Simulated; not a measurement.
# Fe2O6Sr2, PBE: a self-consistent calculation at fixed positions

Program: an electronic-structure code (development build), plane waves with its own PAW datasets. The cell is a known structure type with other elements put in, at an estimated volume. It was generated, and needn't be a real material.

## Input

Lengths are in Å, energies in eV and positions fractional. Keys for the starting density, mixing and convergence are left out.

```yaml
crystal:
  lattice:
    - [0.0, 3.95629412, 3.95629412]
    - [3.95629412, 0.0, 3.95629412]
    - [3.95629412, 3.95629412, 0.0]
  atoms:
    - { symbol: Fe, position: [0.0, 0.0, 0.0], spin: 4.0 }
    - { symbol: Fe, position: [0.5, 0.5, 0.5], spin: 4.0 }
    - { symbol: O, position: [0.75, 0.25, 0.25] }
    - { symbol: O, position: [0.25, 0.75, 0.75] }
    - { symbol: O, position: [0.25, 0.75, 0.25] }
    - { symbol: O, position: [0.75, 0.25, 0.75] }
    - { symbol: O, position: [0.25, 0.25, 0.75] }
    - { symbol: O, position: [0.75, 0.75, 0.25] }
    - { symbol: Sr, position: [0.25, 0.25, 0.25] }
    - { symbol: Sr, position: [0.75, 0.75, 0.75] }
kpoints:
  mp_grid: { grid: [4, 4, 4], shift: [0.0, 0.0, 0.0] }
magnetization:
  spin_polarized: true
scf:
  occupations: { method: fermi_dirac, width: 0.042 }
hamiltonian:
  pseudopotentials: { kind: paw }
  xc: pbe
basis:
  ecutwfc: 420
```

## Result

- Free energy: -19458.8037 eV per cell, -1945.8804 eV per atom (its zero depends on the PAW datasets)
- Energy extrapolated to zero smearing: -19458.7975 eV per cell
- Valence electrons: 88
- k-points at the start of the run: 8
- Spin: collinear
- Total spin moment of the cell: about 7.4 μB

Electrons near each atom are the smooth valence density's integral over a sphere (radii in Å: Fe 1.40, O 0.95, Sr 1.40). The spheres may overlap, only waves up to 11 Å⁻¹ are summed, and the values aren't ionic charges. The spin moments are the program's own, from other spheres that don't overlap.

| Atom | Electrons | Spin moment, μB |
|---|---|---|
| Fe 1 | 16.13 | 2.91 |
| Fe 2 | 16.13 | 2.91 |
| O 3 | 5.62 | 0.16 |
| O 4 | 5.62 | 0.16 |
| O 5 | 5.62 | 0.16 |
| O 6 | 5.62 | 0.16 |
| O 7 | 5.62 | 0.16 |
| O 8 | 5.62 | 0.16 |
| Sr 9 | 8.02 | 0.01 |
| Sr 10 | 8.02 | 0.01 |

Long-wave Fourier components of the smooth valence density, as its integral over the cell times exp(-iG·r), in electrons:

| h k l | d, Å | Re | Im |
|---|---|---|---|
| 0 1 1 | 3.956 | 23.4 | 0.00 |
| 1 0 1 | 3.956 | 23.4 | 0.00 |
| 1 1 0 | 3.956 | 23.4 | 0.00 |
| 1 2 1 | 2.797 | 21.4 | 0.00 |
| 2 1 1 | 2.797 | 21.4 | 0.00 |
| 0 1 -1 | 2.797 | 21.4 | 0.00 |
| 1 0 -1 | 2.797 | 21.4 | 0.00 |
| 1 1 2 | 2.797 | 21.4 | 0.00 |
| 1 -1 0 | 2.797 | 21.4 | 0.00 |
| 0 2 0 | 2.284 | -8.75 | 0.00 |
| 2 0 0 | 2.284 | -8.75 | 0.00 |
| 2 2 2 | 2.284 | -8.75 | 0.00 |
| 0 0 2 | 2.284 | -8.75 | 0.00 |
| 0 2 2 | 1.978 | 38.6 | 0.00 |

This state isn't known to be the ground state.
